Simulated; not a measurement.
# S8Tl4Au2P2, a composed functional: a self-consistent calculation at fixed positions

Program: an electronic-structure code (development build), plane waves with its own PAW datasets. The cell is strained, with displaced atoms. It was generated, and needn't be a real material.

## Input

Lengths are in Å, energies in eV and positions fractional. Keys for the starting density, mixing and convergence are left out.

```yaml
crystal:
  lattice:
    - [6.438005, -0.005833, 0.003052]
    - [-0.006022, 6.656021, -0.01145]
    - [-0.609325, -0.015192, 9.181767]
  atoms:
    - { symbol: S, position: [0.930905, 0.493686, 0.232281] }
    - { symbol: S, position: [0.155194, 0.022005, 0.771698] }
    - { symbol: S, position: [0.102883, 0.459371, 0.776752] }
    - { symbol: S, position: [0.859744, 0.036395, 0.237192] }
    - { symbol: Tl, position: [0.445659, 0.254527, 0.155912] }
    - { symbol: Tl, position: [0.554476, 0.74993, 0.81413] }
    - { symbol: S, position: [0.297791, 0.249835, 0.496759] }
    - { symbol: S, position: [0.716759, 0.754101, 0.49107] }
    - { symbol: Au, position: [0.024159, 0.485533, 0.034663] }
    - { symbol: Au, position: [0.96967, 0.007752, 0.020371] }
    - { symbol: P, position: [0.277194, 0.271336, 0.72548] }
    - { symbol: P, position: [0.736952, 0.718418, 0.277428] }
    - { symbol: Tl, position: [0.809913, 0.223175, 0.534121] }
    - { symbol: Tl, position: [0.195122, 0.740624, 0.466017] }
    - { symbol: S, position: [0.568208, 0.267438, 0.855644] }
    - { symbol: S, position: [0.445693, 0.727757, 0.144958] }
kpoints:
  mp_grid: { grid: [3, 3, 2], shift: [0.0, 0.0, 0.5] }
magnetization:
  spin_polarized: false
scf:
  occupations: { method: fermi_dirac }
  lower_state_search: "off"
hamiltonian:
  pseudopotentials: { kind: paw }
  xc: { exchange: r2scan, correlation: pbesol }
basis:
  ecutwfc: 500
```

## Result

- Free energy: -81041.1473 eV per cell, -5065.0717 eV per atom (its zero depends on the PAW datasets)
- Energy extrapolated to zero smearing: -81041.1471 eV per cell
- Valence electrons: 148
- k-points at the start of the run: 9
- Spin: not polarised

Electrons near each atom are the smooth valence density's integral over a sphere (radii in Å: S 1.32, Tl 1.40, Au 1.40, P 1.39). The spheres may overlap, only waves up to 11 Å⁻¹ are summed, and the values aren't ionic charges.

| Atom | Electrons |
|---|---|
| S 1 | 6.23 |
| S 2 | 5.68 |
| S 3 | 5.90 |
| S 4 | 5.54 |
| Tl 5 | 11.16 |
| Tl 6 | 11.13 |
| S 7 | 5.36 |
| S 8 | 5.51 |
| Au 9 | 18.24 |
| Au 10 | 17.90 |
| P 11 | 6.19 |
| P 12 | 5.31 |
| Tl 13 | 11.16 |
| Tl 14 | 11.15 |
| S 15 | 5.36 |
| S 16 | 5.31 |

Long-wave Fourier components of the smooth valence density, as the integral over the cell of the density times exp(-iG·r), in electrons:

| h k l | d, Å | Re | Im |
|---|---|---|---|
| 0 0 1 | 9.182 | 20.3 | -5.56 |
| 0 1 0 | 6.656 | -1.37 | -5.74 |
| 1 0 0 | 6.424 | 21.9 | -0.17 |
| 1 0 -1 | 5.434 | 7.70 | 7.08 |
| 0 1 -1 | 5.398 | -2.63 | -7.17 |
| 0 1 1 | 5.380 | -1.04 | -1.82 |
| 1 0 1 | 5.108 | 19.1 | -7.21 |
| 1 -1 0 | 4.627 | -0.36 | 11.3 |
| 1 1 0 | 4.618 | -0.32 | 3.82 |
| 0 0 2 | 4.591 | 20.1 | -10.6 |
| 1 1 -1 | 4.210 | -21.4 | 2.08 |
| 1 -1 -1 | 4.209 | 16.9 | 1.06 |
| 1 -1 1 | 4.059 | 1.87 | 6.87 |
| 1 1 1 | 4.045 | 3.13 | 1.90 |

This state isn't known to be the ground state.
